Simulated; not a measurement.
# Cs2Tb2Cd2Te6, r2SCAN: a self-consistent calculation at fixed positions

Program: an electronic-structure code (development build), plane waves with its own PAW datasets. The cell is a slab in vacuum. It was generated, and needn't be a real material.

## Input

Lengths are in Å, energies in eV and positions fractional. Keys for the starting density, mixing and convergence are left out.

```yaml
crystal:
  lattice:
    - [8.73797, 0.0, 0.0]
    - [1.813592, -12.626334, 0.0]
    - [0.0, 0.0, 11.780449]
  atoms:
    - { symbol: Cs, position: [0.441019, 0.239529, 0.052963] }
    - { symbol: Cs, position: [0.457067, 0.735563, 0.081196] }
    - { symbol: Tb, position: [0.916033, 0.426337, 0.232778] }
    - { symbol: Tb, position: [0.959912, 0.957512, 0.092992] }
    - { symbol: Cd, position: [0.787641, 0.117564, 0.312941] }
    - { symbol: Cd, position: [0.061597, 0.678821, 0.166963] }
    - { symbol: Te, position: [0.730095, 0.470344, 0.017714] }
    - { symbol: Te, position: [0.144241, 0.844014, 0.27155] }
    - { symbol: Te, position: [0.192809, 0.518731, 0.118748] }
    - { symbol: Te, position: [0.676915, 0.964433, 0.225664] }
    - { symbol: Te, position: [0.037955, 0.176199, 0.173981] }
    - { symbol: Te, position: [0.757469, 0.642885, 0.308297] }
kpoints:
  mp_grid: { grid: [2, 2, 1], shift: [0.5, 0.0, 0.0] }
magnetization:
  spin_polarized: false
scf:
  occupations: { method: fermi_dirac }
  lower_state_search: standard
hamiltonian:
  pseudopotentials: { kind: paw }
  xc: r2scan
basis:
  ecutwfc: 500
```

## Result

- Free energy: -89784.8676 eV per cell, -7482.0723 eV per atom (its zero depends on the PAW datasets)
- Valence electrons: 192
- Spin: not polarised

Electrons near each atom are the smooth valence density's integral over a sphere (radii in Å: Cs 1.40, Tb 1.40, Cd 1.40, Te 1.40). The spheres may overlap, only waves up to 11 Å⁻¹ are summed, and the values aren't ionic charges.

| Atom | Electrons |
|---|---|
| Cs 1 | 6.67 |
| Cs 2 | 6.68 |
| Tb 3 | 16.69 |
| Tb 4 | 16.82 |
| Cd 5 | 18.71 |
| Cd 6 | 19.04 |
| Te 7 | 14.05 |
| Te 8 | 14.18 |
| Te 9 | 14.38 |
| Te 10 | 14.21 |
| Te 11 | 14.13 |
| Te 12 | 14.05 |

Long-wave Fourier components of the smooth valence density, as its integral over the cell times exp(-iG·r), in electrons:

| h k l | d, Å | Re | Im |
|---|---|---|---|
| 0 1 0 | 12.626 | -3.04 | 14.8 |
| 0 0 1 | 11.780 | 62.5 | -141 |
| 1 0 0 | 8.649 | 60.6 | 33.5 |
| 0 1 1 | 8.614 | -0.89 | -5.41 |
| 0 1 -1 | 8.614 | -30.3 | 10.3 |
| 1 1 0 | 7.662 | 16.9 | 12.5 |
| 1 0 1 | 6.972 | 39.5 | -64.0 |
| 1 0 -1 | 6.972 | -7.76 | 46.7 |
| 1 -1 0 | 6.705 | -16.6 | 2.77 |
| 1 1 1 | 6.423 | 22.6 | -2.19 |
| 1 1 -1 | 6.423 | -6.23 | 12.9 |
| 0 2 0 | 6.313 | 24.1 | -16.9 |
| 0 0 2 | 5.890 | -52.6 | -50.3 |
| 1 -1 1 | 5.827 | 15.5 | 15.1 |

This state isn't known to be the ground state.
